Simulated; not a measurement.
# CaSnB2O6, PBE: a self-consistent calculation at fixed positions

Program: an electronic-structure code (development build), plane waves with its own PAW datasets. The cell is strained, with displaced atoms. It was generated, and needn't be a real material.

## Input

Lengths are in Å, energies in eV and positions fractional. Keys for the starting density, mixing and convergence are left out.

```yaml
crystal:
  lattice:
    - [2.464368, 4.196389, 0.027787]
    - [-2.521642, 4.229456, 0.045242]
    - [-2.521809, 1.467358, 5.528384]
  atoms:
    - { symbol: Ca, position: [0.007087, 0.017333, 0.967541] }
    - { symbol: Sn, position: [0.493127, 0.023086, 0.479856] }
    - { symbol: B, position: [0.249126, 0.507318, 0.712396] }
    - { symbol: B, position: [0.769468, 0.480815, 0.27589] }
    - { symbol: O, position: [0.52653, 0.20633, 0.718284] }
    - { symbol: O, position: [0.286269, 0.793119, 0.729371] }
    - { symbol: O, position: [0.943665, 0.562341, 0.697919] }
    - { symbol: O, position: [0.496629, 0.729702, 0.286036] }
    - { symbol: O, position: [0.7293, 0.225069, 0.291223] }
    - { symbol: O, position: [0.064998, 0.458851, 0.284834] }
kpoints:
  mp_grid: { grid: [4, 5, 3], shift: [0.5, 0.5, 0.0] }
magnetization:
  spin_polarized: false
scf:
  occupations: { method: fermi_dirac }
  lower_state_search: "off"
hamiltonian:
  pseudopotentials: { kind: paw }
  xc: pbe
basis:
  ecutwfc: 420
```

## Result

- Free energy: -11565.4399 eV per cell, -1156.5440 eV per atom (its zero depends on the PAW datasets)
- Energy extrapolated to zero smearing: -11565.4399 eV per cell
- Valence electrons: 66
- k-points at the start of the run: 30
- Spin: not polarised

Electrons near each atom are the smooth valence density's integral over a sphere (radii in Å: Ca 1.40, Sn 1.40, B 1.15, O 0.95). The spheres may overlap, only waves up to 11 Å⁻¹ are summed, and the values aren't ionic charges.

| Atom | Electrons |
|---|---|
| Ca 1 | 8.48 |
| Sn 2 | 12.68 |
| B 3 | 4.54 |
| B 4 | 5.70 |
| O 5 | 5.85 |
| O 6 | 5.77 |
| O 7 | 5.89 |
| O 8 | 5.89 |
| O 9 | 5.98 |
| O 10 | 5.90 |

Long-wave Fourier components of the smooth valence density, as the integral over the cell of the density times exp(-iG·r), in electrons:

| h k l | d, Å | Re | Im |
|---|---|---|---|
| 0 0 1 | 5.507 | -11.9 | 0.16 |
| 0 1 1 | 4.191 | -3.65 | 4.10 |
| 1 0 0 | 4.133 | -5.27 | -0.14 |
| 1 1 0 | 4.065 | -3.40 | -0.13 |
| 0 1 0 | 3.802 | 6.12 | -1.50 |
| 1 0 -1 | 3.786 | 7.42 | -2.57 |
| 1 1 1 | 3.779 | 8.35 | -1.11 |
| 0 1 2 | 3.006 | 21.7 | 2.11 |
| 1 0 1 | 2.971 | 20.0 | 0.93 |
| 1 1 -1 | 2.924 | 20.5 | -2.65 |
| 0 0 2 | 2.753 | -12.8 | 4.30 |
| 1 1 2 | 2.622 | 0.45 | 2.57 |
| 1 0 -2 | 2.609 | 1.60 | 0.31 |
| 0 1 -1 | 2.605 | 2.53 | -1.81 |

This state isn't known to be the ground state.
